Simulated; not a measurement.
# Zr2Bi4, PBE: a self-consistent calculation at fixed positions

Program: an electronic-structure code (development build), plane waves with its own PAW datasets. The cell is a known structure type with other elements put in, then strained and with its atoms displaced. It was generated, and needn't be a real material.

## Input

Lengths are in Å, energies in eV and positions fractional. Keys for the starting density, mixing and convergence are left out.

```yaml
crystal:
  lattice:
    - [0.130775, 4.432716, 4.541914]
    - [4.451673, 0.083299, 4.58939]
    - [4.488676, 4.517196, 0.046296]
  atoms:
    - { symbol: Zr, position: [0.015308, 0.001308, 0.994102] }
    - { symbol: Zr, position: [0.244712, 0.259117, 0.256001] }
    - { symbol: Bi, position: [0.623675, 0.629938, 0.631385] }
    - { symbol: Bi, position: [0.130925, 0.612391, 0.635182] }
    - { symbol: Bi, position: [0.626184, 0.618609, 0.125394] }
    - { symbol: Bi, position: [0.631612, 0.116636, 0.638678] }
kpoints:
  mp_grid: { grid: [4, 4, 4], shift: [0.0, 0.5, 0.0] }
magnetization:
  spin_polarized: false
scf:
  occupations: { method: fermi_dirac }
  lower_state_search: "off"
hamiltonian:
  pseudopotentials: { kind: paw }
  xc: pbe
basis:
  ecutwfc: 420
```

## Result

- Free energy: -57950.8337 eV per cell, -9658.4723 eV per atom (its zero depends on the PAW datasets)
- Energy extrapolated to zero smearing: -57950.7341 eV per cell
- Valence electrons: 84
- k-points at the start of the run: 32
- Spin: not polarised

Electrons near each atom are the smooth valence density's integral over a sphere (radii in Å: Zr 1.40, Bi 1.40). The spheres may overlap, only waves up to 11 Å⁻¹ are summed, and the values aren't ionic charges.

| Atom | Electrons |
|---|---|
| Zr 1 | 9.71 |
| Zr 2 | 9.71 |
| Bi 3 | 12.86 |
| Bi 4 | 12.89 |
| Bi 5 | 12.87 |
| Bi 6 | 12.88 |

Long-wave Fourier components of the smooth valence density, as its integral over the cell times exp(-iG·r), in electrons:

| h k l | d, Å | Re | Im |
|---|---|---|---|
| 1 1 1 | 5.250 | -7.02 | -8.14 |
| 0 0 1 | 5.179 | -6.25 | 9.37 |
| 0 1 0 | 5.117 | -8.28 | 7.11 |
| 1 0 0 | 5.046 | -7.17 | 6.62 |
| 1 1 0 | 4.542 | -0.51 | -0.68 |
| 1 0 1 | 4.431 | -0.53 | -0.42 |
| 0 1 1 | 4.402 | -0.61 | 1.06 |
| 1 2 1 | 3.195 | 12.4 | 0.82 |
| 1 1 2 | 3.184 | 12.3 | -2.23 |
| 0 1 -1 | 3.173 | 12.3 | -0.67 |
| 2 1 1 | 3.170 | 12.2 | -1.02 |
| 1 0 -1 | 3.128 | 12.0 | 0.19 |
| 1 -1 0 | 3.065 | 11.9 | 1.65 |
| 2 2 1 | 2.750 | 13.8 | -17.1 |

This state isn't known to be the ground state.
